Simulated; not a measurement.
# I4As4Te4, LDA with spin-orbit coupling: a self-consistent calculation at fixed positions

Program: an electronic-structure code (development build), plane waves with its own PAW datasets. The cell is a known structure type with other elements put in, then strained and with its atoms displaced. It was generated, and needn't be a real material.

## Input

Lengths are in Å, energies in eV and positions fractional. Keys for the starting density, mixing and convergence are left out.

```yaml
crystal:
  lattice:
    - [8.019673, 0.029397, -0.029671]
    - [0.01575, 4.364203, -0.080805]
    - [-0.038927, -0.197873, 10.252424]
  atoms:
    - { symbol: I, position: [0.256692, 0.165213, 0.37535] }
    - { symbol: I, position: [0.240219, 0.781759, 0.843175] }
    - { symbol: I, position: [0.70504, 0.20117, 0.140593] }
    - { symbol: I, position: [0.734583, 0.794129, 0.638408] }
    - { symbol: As, position: [0.085663, 0.26194, 0.050589] }
    - { symbol: As, position: [0.407132, 0.718478, 0.525057] }
    - { symbol: As, position: [0.656522, 0.221794, 0.458429] }
    - { symbol: As, position: [0.929933, 0.822956, 0.925192] }
    - { symbol: Te, position: [0.097127, 0.224487, 0.5921] }
    - { symbol: Te, position: [0.372165, 0.712149, 0.151428] }
    - { symbol: Te, position: [0.58598, 0.309473, 0.847344] }
    - { symbol: Te, position: [0.945631, 0.715824, 0.359297] }
kpoints:
  mp_grid: { grid: [3, 4, 2], shift: [0.5, 0.0, 0.5] }
magnetization:
  noncollinear: true
  spin_orbit: true
scf:
  occupations: { method: fermi_dirac }
hamiltonian:
  pseudopotentials: { kind: paw_fr }
  xc: lda
basis:
  ecutwfc: 420
```

## Result

- Free energy: -75842.1130 eV per cell, -6320.1761 eV per atom (its zero depends on the PAW datasets)
- Energy extrapolated to zero smearing: -75841.9330 eV per cell
- Valence electrons: 192
- k-points at the start of the run: 12
- Spin: spinor wavefunctions, with every site's spin moment under 0.01 μB

Electrons near each atom are the smooth valence density's integral over a sphere (radii in Å: I 1.40, As 1.40, Te 1.40). The spheres may overlap, only waves up to 11 Å⁻¹ are summed, and the values aren't ionic charges.

| Atom | Electrons |
|---|---|
| I 1 | 15.12 |
| I 2 | 15.02 |
| I 3 | 14.95 |
| I 4 | 15.02 |
| As 5 | 13.65 |
| As 6 | 13.72 |
| As 7 | 13.66 |
| As 8 | 13.76 |
| Te 9 | 14.06 |
| Te 10 | 13.95 |
| Te 11 | 13.93 |
| Te 12 | 13.93 |

Long-wave Fourier components of the smooth valence density, as its integral over the cell times exp(-iG·r), in electrons:

| h k l | d, Å | Re | Im |
|---|---|---|---|
| 0 0 1 | 10.247 | -9.02 | -0.90 |
| 1 0 0 | 8.019 | 2.74 | -4.35 |
| 1 0 -1 | 6.338 | 14.1 | -0.64 |
| 1 0 1 | 6.293 | 4.01 | -1.56 |
| 0 0 2 | 5.123 | 24.6 | 5.23 |
| 0 1 0 | 4.362 | 12.8 | 0.84 |
| 1 0 -2 | 4.332 | -2.15 | -9.64 |
| 1 0 2 | 4.303 | 18.1 | 5.63 |
| 0 1 -1 | 4.069 | 13.2 | -0.87 |
| 2 0 0 | 4.010 | -16.1 | -12.9 |
| 0 1 1 | 3.960 | -18.7 | 0.57 |
| 1 1 0 | 3.843 | 17.2 | 4.03 |
| 1 -1 0 | 3.820 | -1.81 | -0.48 |
| 2 0 -1 | 3.743 | -6.98 | -1.62 |

This state isn't known to be the ground state.
